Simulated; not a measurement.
# Nb2O3BNa2, a composed functional: a self-consistent calculation at fixed positions

Program: an electronic-structure code (development build), plane waves with its own PAW datasets. The cell is a crystal's, with a point defect. It was generated, and needn't be a real material.

## Input

Lengths are in Å, energies in eV and positions fractional. Keys for the starting density, mixing and convergence are left out.

```yaml
crystal:
  lattice:
    - [2.925463, -0.016781, 0.004731]
    - [-1.477264, 2.537241, 0.015474]
    - [0.018648, 0.081194, 11.562263]
  atoms:
    - { symbol: Nb, position: [0.654823, 0.291216, 0.251652] }
    - { symbol: Nb, position: [0.346204, 0.71486, 0.742809] }
    - { symbol: O, position: [0.331216, 0.643805, 0.128949] }
    - { symbol: O, position: [0.715131, 0.385603, 0.626595] }
    - { symbol: O, position: [0.344146, 0.672865, 0.358199] }
    - { symbol: B, position: [0.659163, 0.379214, 0.867085] }
    - { symbol: Na, position: [0.013317, 0.025502, 0.998995] }
    - { symbol: Na, position: [0.960925, 0.01016, 0.504324] }
kpoints:
  mp_grid: { grid: [7, 7, 2], shift: [0.0, 0.5, 0.5] }
magnetization:
  spin_polarized: false
scf:
  occupations: { method: gaussian, width: 0.0343 }
  lower_state_search: "off"
hamiltonian:
  pseudopotentials: { kind: paw }
  xc: { exchange: rpw86, correlation: pbe }
total_charge: -1
basis:
  ecutwfc: 420
```

## Result

- Free energy: -14041.3587 eV per cell, -1755.1698 eV per atom (its zero depends on the PAW datasets)
- Energy extrapolated to zero smearing: -14041.3567 eV per cell
- Valence electrons: 66
- k-points at the start of the run: 49
- Spin: not polarised

Electrons near each atom are the smooth valence density's integral over a sphere (radii in Å: Nb 1.40, O 0.95, B 1.15, Na 1.40). The spheres may overlap, only waves up to 11 Å⁻¹ are summed, and the values aren't ionic charges.

| Atom | Electrons |
|---|---|
| Nb 1 | 11.99 |
| Nb 2 | 12.09 |
| O 3 | 5.77 |
| O 4 | 5.85 |
| O 5 | 5.86 |
| B 6 | 3.07 |
| Na 7 | 8.99 |
| Na 8 | 8.83 |

Long-wave Fourier components of the smooth valence density, as its integral over the cell times exp(-iG·r), in electrons:

| h k l | d, Å | Re | Im |
|---|---|---|---|
| 0 0 1 | 11.561 | -2.46 | -2.14 |
| 0 0 2 | 5.781 | -7.00 | -4.21 |
| 0 0 3 | 3.854 | 4.14 | -0.07 |
| 0 0 4 | 2.890 | 12.0 | -1.26 |
| 1 -1 0 | 2.545 | -0.81 | 4.88 |
| 0 1 0 | 2.529 | 1.60 | 1.95 |
| 1 0 0 | 2.520 | 0.40 | -0.96 |
| 1 -1 -1 | 2.488 | 1.39 | -0.50 |
| 1 -1 1 | 2.483 | 2.24 | 1.63 |
| 0 1 1 | 2.478 | -2.04 | 1.35 |
| 1 0 1 | 2.467 | 1.00 | -2.12 |
| 0 1 -1 | 2.463 | 4.12 | -0.32 |
| 1 0 -1 | 2.457 | 0.19 | -6.38 |
| 1 -1 -2 | 2.333 | 20.1 | 0.38 |

This state isn't known to be the ground state.
